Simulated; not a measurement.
# Cr2F11Ru2Cs, PBE: a self-consistent calculation at fixed positions

Program: an electronic-structure code (development build), plane waves with its own PAW datasets. The cell is a known structure type with other elements put in, then strained and with its atoms displaced. It was generated, and needn't be a real material.

## Input

Lengths are in Å, energies in eV and positions fractional. Keys for the starting density, mixing and convergence are left out.

```yaml
crystal:
  lattice:
    - [0.012135, 5.770924, 0.028798]
    - [5.85134, 0.012135, -0.041539]
    - [2.983524, 2.855627, -7.282639]
  atoms:
    - { symbol: Cr, position: [0.608025, 0.625994, 0.760102] }
    - { symbol: Cr, position: [0.388643, 0.357824, 0.248706] }
    - { symbol: F, position: [0.578233, 0.592272, 0.265361] }
    - { symbol: F, position: [0.596702, 0.144697, 0.26378] }
    - { symbol: F, position: [0.143148, 0.142425, 0.290218] }
    - { symbol: F, position: [0.120004, 0.592441, 0.279219] }
    - { symbol: F, position: [0.411668, 0.857274, 0.747328] }
    - { symbol: F, position: [0.419231, 0.404553, 0.737089] }
    - { symbol: F, position: [0.855546, 0.421905, 0.732312] }
    - { symbol: F, position: [0.831555, 0.848455, 0.725512] }
    - { symbol: F, position: [0.263003, 0.264826, 0.491904] }
    - { symbol: F, position: [0.728858, 0.789367, 0.484797] }
    - { symbol: F, position: [0.505286, 0.500286, 0.00086] }
    - { symbol: Ru, position: [0.755972, 0.241796, 0.501169] }
    - { symbol: Ru, position: [0.270682, 0.736179, 0.494791] }
    - { symbol: Cs, position: [0.987259, 0.018364, 0.000951] }
kpoints:
  mp_grid: { grid: [4, 4, 3], shift: [0.5, 0.0, 0.0] }
magnetization:
  spin_polarized: false
scf:
  occupations: { method: fermi_dirac }
  lower_state_search: "off"
hamiltonian:
  pseudopotentials: { kind: paw }
  xc: pbe
basis:
  ecutwfc: 420
```

## Result

- Free energy: -33068.1638 eV per cell, -2066.7602 eV per atom (its zero depends on the PAW datasets)
- Energy extrapolated to zero smearing: -33067.6205 eV per cell
- Valence electrons: 146
- k-points at the start of the run: 24
- Spin: not polarised

Electrons near each atom are the smooth valence density's integral over a sphere (radii in Å: Cr 1.40, F 0.96, Ru 1.40, Cs 1.40). The spheres may overlap, only waves up to 11 Å⁻¹ are summed, and the values aren't ionic charges.

| Atom | Electrons |
|---|---|
| Cr 1 | 15.84 |
| Cr 2 | 15.70 |
| F 3 | 6.70 |
| F 4 | 6.74 |
| F 5 | 6.73 |
| F 6 | 6.64 |
| F 7 | 6.73 |
| F 8 | 6.71 |
| F 9 | 6.69 |
| F 10 | 6.75 |
| F 11 | 6.71 |
| F 12 | 6.65 |
| F 13 | 6.83 |
| Ru 14 | 14.33 |
| Ru 15 | 14.34 |
| Cs 16 | 6.70 |

Long-wave Fourier components of the smooth valence density, as its integral over the cell times exp(-iG·r), in electrons:

| h k l | d, Å | Re | Im |
|---|---|---|---|
| 0 0 1 | 7.275 | -34.1 | -1.24 |
| 0 1 1 | 5.455 | -24.2 | -0.93 |
| 0 1 0 | 5.402 | -21.8 | -1.05 |
| 1 0 0 | 5.383 | -27.5 | 2.04 |
| 1 0 1 | 5.346 | -21.6 | -0.23 |
| 1 1 1 | 4.117 | 23.9 | -2.19 |
| 1 -1 0 | 4.100 | 21.8 | 5.25 |
| 0 1 2 | 3.760 | 17.6 | -0.98 |
| 1 0 -1 | 3.731 | 18.4 | 2.63 |
| 0 1 -1 | 3.708 | 18.4 | 1.73 |
| 1 0 2 | 3.695 | 22.4 | -1.33 |
| 0 0 2 | 3.638 | -22.2 | 6.24 |
| 1 -1 -1 | 3.598 | 22.5 | -4.81 |
| 1 1 2 | 3.588 | 23.9 | -0.13 |

This state isn't known to be the ground state.
